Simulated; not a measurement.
# Te4Au2I2, PBE: a self-consistent calculation at fixed positions

Program: an electronic-structure code (development build), plane waves with its own PAW datasets. The cell is strained, with displaced atoms. It was generated, and needn't be a real material.

## Input

Lengths are in Å, energies in eV and positions fractional. Keys for the starting density, mixing and convergence are left out.

```yaml
crystal:
  lattice:
    - [4.243684, -0.045683, -0.026311]
    - [-0.141678, 13.007684, 0.024676]
    - [-0.030754, 0.0093, 4.684498]
  atoms:
    - { symbol: Te, position: [0.516007, 0.080884, 0.180387] }
    - { symbol: Te, position: [0.447359, 0.427273, 0.191486] }
    - { symbol: Te, position: [0.514338, 0.925975, 0.784373] }
    - { symbol: Te, position: [0.514363, 0.577673, 0.781101] }
    - { symbol: Au, position: [0.016996, 0.004642, 0.499135] }
    - { symbol: Au, position: [0.985491, 0.499606, 0.536435] }
    - { symbol: I, position: [0.028464, 0.24496, 0.711882] }
    - { symbol: I, position: [0.016426, 0.746645, 0.269838] }
kpoints:
  mp_grid: { grid: [4, 2, 4], shift: [0.5, 0.5, 0.5] }
magnetization:
  spin_polarized: false
scf:
  occupations: { method: fermi_dirac }
  lower_state_search: "off"
hamiltonian:
  pseudopotentials: { kind: paw }
  xc: pbe
basis:
  ecutwfc: 420
```

## Result

- Free energy: -69244.8298 eV per cell, -8655.6037 eV per atom (its zero depends on the PAW datasets)
- Energy extrapolated to zero smearing: -69244.8152 eV per cell
- Valence electrons: 136
- k-points at the start of the run: 16
- Spin: not polarised

Electrons near each atom are the smooth valence density's integral over a sphere (radii in Å: Te 1.40, Au 1.40, I 1.40). The spheres may overlap, only waves up to 11 Å⁻¹ are summed, and the values aren't ionic charges.

| Atom | Electrons |
|---|---|
| Te 1 | 13.99 |
| Te 2 | 13.99 |
| Te 3 | 14.03 |
| Te 4 | 14.08 |
| Au 5 | 17.85 |
| Au 6 | 17.91 |
| I 7 | 15.03 |
| I 8 | 15.03 |

Long-wave Fourier components of the smooth valence density, as its integral over the cell times exp(-iG·r), in electrons:

| h k l | d, Å | Re | Im |
|---|---|---|---|
| 0 1 0 | 13.005 | -0.04 | -0.73 |
| 0 2 0 | 6.503 | 35.7 | -3.66 |
| 0 0 1 | 4.684 | -20.3 | 4.56 |
| 0 1 1 | 4.412 | 5.02 | -2.35 |
| 0 1 -1 | 4.402 | -4.31 | 1.96 |
| 0 3 0 | 4.335 | -1.46 | -1.46 |
| 1 0 0 | 4.243 | 8.32 | -4.35 |
| 1 -1 0 | 4.059 | 2.74 | 1.92 |
| 1 1 0 | 4.008 | -3.23 | 1.04 |
| 0 2 1 | 3.807 | -15.3 | 4.58 |
| 0 2 -1 | 3.794 | -15.7 | -4.01 |
| 1 -2 0 | 3.589 | -23.8 | 3.22 |
| 1 2 0 | 3.519 | -16.8 | 1.97 |
| 0 4 0 | 3.251 | 33.1 | 1.96 |

This state isn't known to be the ground state.
